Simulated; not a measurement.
# Cs2Cr2Cl6, a composed functional: a self-consistent calculation at fixed positions

Program: an electronic-structure code (development build), plane waves with its own PAW datasets. The cell is strained, with displaced atoms. It was generated, and needn't be a real material.

## Input

Lengths are in Å, energies in eV and positions fractional. Keys for the starting density, mixing and convergence are left out.

```yaml
crystal:
  lattice:
    - [3.807223, 6.375958, -0.181014]
    - [-3.661252, 6.291681, -0.131061]
    - [-0.042848, -0.15455, 6.116704]
  atoms:
    - { symbol: Cs, position: [0.315844, 0.392623, 0.769057] }
    - { symbol: Cs, position: [0.643805, 0.705587, 0.272922] }
    - { symbol: Cr, position: [0.978402, 0.031491, 0.993738] }
    - { symbol: Cr, position: [0.998223, 0.001248, 0.545561] }
    - { symbol: Cl, position: [0.171287, 0.670369, 0.243888] }
    - { symbol: Cl, position: [0.301863, 0.851381, 0.769409] }
    - { symbol: Cl, position: [0.135645, 0.189538, 0.280366] }
    - { symbol: Cl, position: [0.830007, 0.302121, 0.757292] }
    - { symbol: Cl, position: [0.651925, 0.161501, 0.225804] }
    - { symbol: Cl, position: [0.832682, 0.861358, 0.760311] }
kpoints:
  mp_grid: { grid: [3, 3, 3], shift: [0.0, 0.0, 0.5] }
magnetization:
  spin_polarized: false
scf:
  occupations: { method: gaussian, width: 0.0145 }
  lower_state_search: "off"
hamiltonian:
  pseudopotentials: { kind: paw }
  xc: { exchange: { slater: 0.64, rpw86: 0.36 }, correlation: lda }
basis:
  ecutwfc: 420
```

## Result

- Free energy: -24358.5021 eV per cell, -2435.8502 eV per atom (its zero depends on the PAW datasets)
- Energy extrapolated to zero smearing: -24358.4987 eV per cell
- Valence electrons: 88
- k-points at the start of the run: 14
- Spin: not polarised

Electrons near each atom are the smooth valence density's integral over a sphere (radii in Å: Cs 1.40, Cr 1.40, Cl 1.28). The spheres may overlap, only waves up to 11 Å⁻¹ are summed, and the values aren't ionic charges.

| Atom | Electrons |
|---|---|
| Cs 1 | 6.67 |
| Cs 2 | 6.66 |
| Cr 3 | 13.16 |
| Cr 4 | 13.15 |
| Cl 5 | 6.16 |
| Cl 6 | 6.23 |
| Cl 7 | 6.16 |
| Cl 8 | 6.30 |
| Cl 9 | 6.16 |
| Cl 10 | 6.24 |

Long-wave Fourier components of the smooth valence density, as its integral over the cell times exp(-iG·r), in electrons:

| h k l | d, Å | Re | Im |
|---|---|---|---|
| 1 0 0 | 6.494 | 25.4 | 0.75 |
| 0 1 0 | 6.369 | 25.7 | -2.01 |
| 1 1 0 | 6.327 | 27.6 | 1.92 |
| 0 0 1 | 6.111 | 1.74 | 4.03 |
| 1 0 -1 | 4.534 | -0.82 | -4.06 |
| 1 1 -1 | 4.508 | 3.53 | -5.67 |
| 0 1 -1 | 4.441 | -0.20 | -6.01 |
| 0 1 1 | 4.379 | 1.01 | 1.41 |
| 1 0 1 | 4.371 | -0.01 | 6.70 |
| 1 1 1 | 4.290 | 0.58 | 9.18 |
| 1 -1 0 | 3.733 | 19.0 | 8.74 |
| 2 1 0 | 3.708 | 20.7 | -1.44 |
| 1 2 0 | 3.638 | 19.4 | -5.58 |
| 2 0 0 | 3.247 | 4.99 | 0.27 |

This state isn't known to be the ground state.
